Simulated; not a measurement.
# SiCl3TbCs2, PBEsol: a self-consistent calculation at fixed positions

Program: an electronic-structure code (development build), plane waves with its own PAW datasets. The cell is a crystal's, with a point defect. It was generated, and needn't be a real material.

## Input

Lengths are in Å, energies in eV and positions fractional. Keys for the starting density, mixing and convergence are left out.

```yaml
crystal:
  lattice:
    - [0.010135, 5.375567, -0.011818]
    - [5.312868, 0.010135, 0.009289]
    - [2.646767, 2.711599, -8.453115]
  atoms:
    - { symbol: Si, position: [0.164379, 0.199376, 0.696328] }
    - { symbol: Cl, position: [0.827942, 0.785986, 0.319515] }
    - { symbol: Tb, position: [0.044607, 0.965457, 0.983666] }
    - { symbol: Cs, position: [0.39556, 0.342753, 0.276497] }
    - { symbol: Cs, position: [0.671448, 0.665255, 0.693919] }
    - { symbol: Cl, position: [0.039892, 0.470369, 0.977565] }
    - { symbol: Cl, position: [0.549057, 0.995495, 0.960144] }
kpoints:
  mp_grid: { grid: [4, 4, 2], shift: [0.5, 0.5, 0.5] }
magnetization:
  spin_polarized: false
scf:
  occupations: { method: cold, width: 0.1799 }
  lower_state_search: "off"
hamiltonian:
  pseudopotentials: { kind: paw }
  xc: pbesol
total_charge: -2
basis:
  ecutwfc: 420
```

## Result

- Free energy: -24802.9035 eV per cell, -3543.2719 eV per atom (its zero depends on the PAW datasets)
- Energy extrapolated to zero smearing: -24802.8186 eV per cell
- Valence electrons: 64
- k-points at the start of the run: 16
- Spin: not polarised

Electrons near each atom are the smooth valence density's integral over a sphere (radii in Å: Si 1.40, Cl 1.28, Tb 1.40, Cs 1.40). The spheres may overlap, only waves up to 11 Å⁻¹ are summed, and the values aren't ionic charges.

| Atom | Electrons |
|---|---|
| Si 1 | 3.25 |
| Cl 2 | 6.24 |
| Tb 3 | 17.24 |
| Cs 4 | 6.74 |
| Cs 5 | 6.76 |
| Cl 6 | 6.31 |
| Cl 7 | 6.30 |

Long-wave Fourier components of the smooth valence density, as its integral over the cell times exp(-iG·r), in electrons:

| h k l | d, Å | Re | Im |
|---|---|---|---|
| 0 0 1 | 8.452 | 22.2 | 1.72 |
| 1 0 1 | 5.129 | 13.9 | -4.54 |
| 1 0 0 | 5.116 | 11.8 | 0.06 |
| 0 1 0 | 5.074 | 11.2 | 5.44 |
| 0 1 1 | 5.063 | 13.6 | 2.44 |
| 0 0 2 | 4.226 | 9.82 | 7.37 |
| 1 0 2 | 3.898 | 15.9 | -2.28 |
| 1 0 -1 | 3.881 | 14.2 | -7.05 |
| 0 1 -1 | 3.872 | 15.6 | -1.71 |
| 0 1 2 | 3.859 | 14.3 | 6.11 |
| 1 1 1 | 3.786 | 19.1 | 0.28 |
| 1 -1 0 | 3.772 | 18.3 | -5.45 |
| 1 1 2 | 3.456 | 3.05 | -2.53 |
| 1 1 0 | 3.454 | -1.75 | 2.70 |

This state isn't known to be the ground state.
